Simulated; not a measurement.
# Tb2B2N2, PBE: a self-consistent calculation at fixed positions

Program: an electronic-structure code (development build), plane waves with its own PAW datasets. The cell is a known structure type with other elements put in, then strained and with its atoms displaced. It was generated, and needn't be a real material.

## Input

Lengths are in Å, energies in eV and positions fractional. Keys for the starting density, mixing and convergence are left out.

```yaml
crystal:
  lattice:
    - [3.499987, 0.034943, -0.017181]
    - [1.692355, -6.213171, -0.011239]
    - [0.015937, -0.001489, -3.386132]
  atoms:
    - { symbol: Tb, position: [0.150856, 0.716773, 0.763622] }
    - { symbol: Tb, position: [0.883989, 0.268401, 0.248588] }
    - { symbol: B, position: [0.467823, 0.071524, 0.74435] }
    - { symbol: B, position: [0.549198, 0.918982, 0.242221] }
    - { symbol: "N", position: [0.322387, 0.327139, 0.737988] }
    - { symbol: "N", position: [0.651379, 0.67414, 0.270242] }
kpoints:
  mp_grid: { grid: [5, 3, 5], shift: [0.5, 0.5, 0.0] }
magnetization:
  spin_polarized: false
scf:
  occupations: { method: fermi_dirac, width: 0.1165 }
  lower_state_search: "off"
hamiltonian:
  pseudopotentials: { kind: paw }
  xc: pbe
basis:
  ecutwfc: 420
```

## Result

- Free energy: -20964.1413 eV per cell, -3494.0235 eV per atom (its zero depends on the PAW datasets)
- Energy extrapolated to zero smearing: -20963.2956 eV per cell
- Valence electrons: 54
- k-points at the start of the run: 38
- Spin: not polarised

Electrons near each atom are the smooth valence density's integral over a sphere (radii in Å: Tb 1.40, B 1.15, N 1.02). The spheres may overlap, only waves up to 11 Å⁻¹ are summed, and the values aren't ionic charges.

| Atom | Electrons |
|---|---|
| Tb 1 | 17.03 |
| Tb 2 | 17.02 |
| B 3 | 3.11 |
| B 4 | 3.24 |
| N 5 | 4.93 |
| N 6 | 4.98 |

Long-wave Fourier components of the smooth valence density, as its integral over the cell times exp(-iG·r), in electrons:

| h k l | d, Å | Re | Im |
|---|---|---|---|
| 0 1 0 | 6.230 | -5.15 | -0.10 |
| 1 0 0 | 3.386 | 9.98 | -2.01 |
| 0 0 1 | 3.386 | 0.46 | -0.02 |
| 1 1 0 | 3.352 | 8.80 | -1.24 |
| 0 2 0 | 3.115 | -24.8 | -1.97 |
| 0 1 1 | 2.976 | -15.4 | -0.28 |
| 0 1 -1 | 2.974 | 15.7 | 1.81 |
| 1 -1 0 | 2.702 | -13.2 | 3.49 |
| 1 2 0 | 2.651 | -13.8 | 0.75 |
| 1 0 1 | 2.405 | 20.0 | -1.86 |
| 1 1 1 | 2.394 | -18.9 | 1.21 |
| 1 0 -1 | 2.384 | -18.2 | 0.49 |
| 1 1 -1 | 2.371 | 20.4 | 0.10 |
| 0 2 1 | 2.294 | 2.18 | 0.55 |

This state isn't known to be the ground state.
